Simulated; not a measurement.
# Si2Ir2Lu, r2SCAN: a self-consistent calculation at fixed positions

Program: an electronic-structure code (development build), plane waves with its own PAW datasets. The cell is a known structure type with other elements put in, at an estimated volume. It was generated, and needn't be a real material.

## Input

Lengths are in Å, energies in eV and positions fractional. Keys for the starting density, mixing and convergence are left out.

```yaml
crystal:
  lattice:
    - [0.0, 4.040181, 0.0]
    - [4.040181, 0.0, 0.0]
    - [2.020091, 2.020091, -4.970223]
  atoms:
    - { symbol: Si, position: [0.372, 0.372, 0.256] }
    - { symbol: Si, position: [0.628, 0.628, 0.744] }
    - { symbol: Ir, position: [0.75, 0.25, 0.5] }
    - { symbol: Ir, position: [0.25, 0.75, 0.5] }
    - { symbol: Lu, position: [0.0, 0.0, 0.0] }
kpoints:
  mp_grid: { grid: [5, 5, 4], shift: [0.5, 0.5, 0.0] }
magnetization:
  spin_polarized: false
scf:
  occupations: { method: fermi_dirac }
  lower_state_search: "off"
hamiltonian:
  pseudopotentials: { kind: paw }
  xc: r2scan
basis:
  ecutwfc: 500
```

## Result

- Free energy: -39924.8056 eV per cell, -7984.9611 eV per atom (its zero depends on the PAW datasets)
- Energy extrapolated to zero smearing: -39924.7824 eV per cell
- Valence electrons: 67
- k-points at the start of the run: 33
- Spin: not polarised

Electrons near each atom are the smooth valence density's integral over a sphere (radii in Å: Si 1.40, Ir 1.40, Lu 1.40). The spheres may overlap, only waves up to 11 Å⁻¹ are summed, and the values aren't ionic charges.

| Atom | Electrons |
|---|---|
| Si 1 | 4.18 |
| Si 2 | 4.18 |
| Ir 3 | 16.42 |
| Ir 4 | 16.42 |
| Lu 5 | 22.78 |

Long-wave Fourier components of the smooth valence density, as the integral over the cell of the density times exp(-iG·r), in electrons:

| h k l | d, Å | Re | Im |
|---|---|---|---|
| 0 0 1 | 4.970 | -6.64 | 0.00 |
| 0 1 0 | 3.743 | 16.7 | 0.00 |
| 0 1 1 | 3.743 | 16.7 | 0.00 |
| 1 0 0 | 3.743 | 16.7 | 0.00 |
| 1 0 1 | 3.743 | 16.7 | 0.00 |
| 1 1 1 | 2.857 | -0.58 | 0.00 |
| 1 -1 0 | 2.857 | -0.58 | 0.00 |
| 0 1 2 | 2.562 | 16.4 | 0.00 |
| 0 1 -1 | 2.562 | 16.4 | 0.00 |
| 1 0 2 | 2.562 | 16.4 | 0.00 |
| 1 0 -1 | 2.562 | 16.4 | 0.00 |
| 0 0 2 | 2.485 | 29.9 | 0.00 |
| 1 1 0 | 2.477 | 31.0 | 0.00 |
| 1 1 2 | 2.477 | 31.0 | 0.00 |

This state isn't known to be the ground state.
